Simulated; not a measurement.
# TbGe2Ga2, PBE with spin-orbit coupling: a self-consistent calculation at fixed positions

Program: an electronic-structure code (development build), plane waves with its own PAW datasets. The cell is a known structure type with other elements put in, at an estimated volume. It was generated, and needn't be a real material.

## Input

Lengths are in Å, energies in eV and positions fractional. Keys for the starting density, mixing and convergence are left out.

```yaml
crystal:
  lattice:
    - [0.0, 4.18937786, 0.0]
    - [4.18937786, 0.0, 0.0]
    - [2.09468893, 2.09468893, -5.31647669]
  atoms:
    - { symbol: Tb, position: [0.0, 0.0, 0.0], spin: 6, spin_axis: [-0.68591, 0.37806, 0.62176] }
    - { symbol: Ge, position: [0.3725, 0.3725, 0.255] }
    - { symbol: Ge, position: [0.6275, 0.6275, 0.745] }
    - { symbol: Ga, position: [0.75, 0.25, 0.5] }
    - { symbol: Ga, position: [0.25, 0.75, 0.5] }
kpoints:
  mp_grid: { grid: [5, 5, 4], shift: [0.5, 0.5, 0.0] }
magnetization:
  noncollinear: true
  spin_orbit: true
scf:
  occupations: { method: fermi_dirac }
hamiltonian:
  pseudopotentials: { kind: paw_fr }
  xc: pbe
basis:
  ecutwfc: 420
```

## Result

- Free energy: -26111.7960 eV per cell, -5222.3592 eV per atom (its zero depends on the PAW datasets)
- Energy extrapolated to zero smearing: -26111.6804 eV per cell
- Valence electrons: 73
- k-points at the start of the run: 51
- Spin: spinor wavefunctions
- Total spin moment of the cell: about (-1.9, -2.0, 4.8) μB

Electrons near each atom are the smooth valence density's integral over a sphere (radii in Å: Tb 1.40, Ge 1.40, Ga 1.40). The spheres may overlap, only waves up to 11 Å⁻¹ are summed, and the values aren't ionic charges. The spin moments are the program's own, under a smooth weight round each atom that overlaps its neighbours', so an atom can show some of a neighbour's spin and they needn't add up to the total.

| Atom | Electrons | Spin moment (x, y, z), μB |
|---|---|---|
| Tb 1 | 16.67 | -1.88, -1.89, 4.64 |
| Ge 2 | 13.27 | 0.00, 0.00, -0.01 |
| Ge 3 | 13.27 | 0.00, 0.00, -0.01 |
| Ga 4 | 12.36 | 0.00, 0.00, -0.01 |
| Ga 5 | 12.36 | 0.00, 0.00, -0.01 |

Long-wave Fourier components of the smooth valence density, as its integral over the cell times exp(-iG·r), in electrons:

| h k l | d, Å | Re | Im |
|---|---|---|---|
| 0 0 1 | 5.316 | -7.79 | 0.00 |
| 0 1 0 | 3.898 | -1.68 | 0.00 |
| 0 1 1 | 3.898 | -1.67 | 0.00 |
| 1 0 0 | 3.898 | -1.68 | 0.00 |
| 1 0 1 | 3.898 | -1.67 | 0.00 |
| 1 1 1 | 2.962 | 12.6 | 0.00 |
| 1 -1 0 | 2.962 | 12.6 | 0.00 |
| 0 1 2 | 2.706 | 24.1 | 0.00 |
| 0 1 -1 | 2.706 | 24.1 | 0.00 |
| 1 0 2 | 2.706 | 24.1 | 0.00 |
| 1 0 -1 | 2.706 | 24.1 | 0.00 |
| 0 0 2 | 2.658 | 9.35 | 0.00 |
| 1 1 0 | 2.588 | 26.3 | 0.00 |
| 1 1 2 | 2.588 | 26.3 | 0.00 |

This state isn't known to be the ground state. An open f shell has many self-consistent states, and a run often ends in a higher one.
